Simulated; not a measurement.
# Y2O2Cl2, PBE: a self-consistent calculation at fixed positions

Program: an electronic-structure code (development build), plane waves with its own PAW datasets. The cell is a crystal's, with a point defect. It was generated, and needn't be a real material.

## Input

Lengths are in Å, energies in eV and positions fractional. Keys for the starting density, mixing and convergence are left out.

```yaml
crystal:
  lattice:
    - [3.975375, 0.01492, -0.088182]
    - [0.01492, 3.987326, -0.083373]
    - [-0.149048, -0.14092, 6.911456]
  atoms:
    - { symbol: "Y", position: [0.005809, 0.49834, 0.18487] }
    - { symbol: "Y", position: [0.504721, 0.003452, 0.812414] }
    - { symbol: O, position: [0.003167, 0.988658, 0.003455] }
    - { symbol: Cl, position: [0.496073, 0.51032, 0.997016] }
    - { symbol: Cl, position: [0.010579, 0.489279, 0.643695] }
    - { symbol: O, position: [0.504577, 0.00407, 0.359622] }
kpoints:
  mp_grid: { grid: [5, 5, 3], shift: [0.0, 0.0, 0.5] }
magnetization:
  spin_polarized: false
scf:
  occupations: { method: fermi_dirac }
  lower_state_search: "off"
hamiltonian:
  pseudopotentials: { kind: paw }
  xc: pbe
basis:
  ecutwfc: 420
```

## Result

- Free energy: -10997.5878 eV per cell, -1832.9313 eV per atom (its zero depends on the PAW datasets)
- Energy extrapolated to zero smearing: -10997.5877 eV per cell
- Valence electrons: 48
- k-points at the start of the run: 38
- Spin: not polarised

Electrons near each atom are the smooth valence density's integral over a sphere (radii in Å: Y 1.40, O 0.95, Cl 1.28). The spheres may overlap, only waves up to 11 Å⁻¹ are summed, and the values aren't ionic charges.

| Atom | Electrons |
|---|---|
| Y 1 | 8.92 |
| Y 2 | 8.99 |
| O 3 | 5.67 |
| Cl 4 | 6.71 |
| Cl 5 | 6.22 |
| O 6 | 5.39 |

Long-wave Fourier components of the smooth valence density, as the integral over the cell of the density times exp(-iG·r), in electrons:

| h k l | d, Å | Re | Im |
|---|---|---|---|
| 0 0 1 | 6.902 | 11.4 | 0.29 |
| 0 1 0 | 3.985 | 1.11 | -0.01 |
| 1 0 0 | 3.973 | -0.05 | -0.43 |
| 0 1 -1 | 3.514 | -0.13 | -3.01 |
| 1 0 -1 | 3.510 | 1.44 | 4.07 |
| 0 0 2 | 3.451 | -1.12 | 0.68 |
| 0 1 1 | 3.391 | 0.28 | 4.43 |
| 1 0 1 | 3.380 | 1.49 | -4.14 |
| 1 1 0 | 2.822 | -9.63 | 0.71 |
| 1 -1 0 | 2.805 | -9.55 | 0.58 |
| 1 1 -1 | 2.669 | 7.90 | -0.69 |
| 0 1 -2 | 2.663 | 1.06 | -12.6 |
| 1 0 -2 | 2.663 | 1.93 | 13.7 |
| 1 -1 -1 | 2.600 | 7.79 | -1.11 |

This state isn't known to be the ground state.
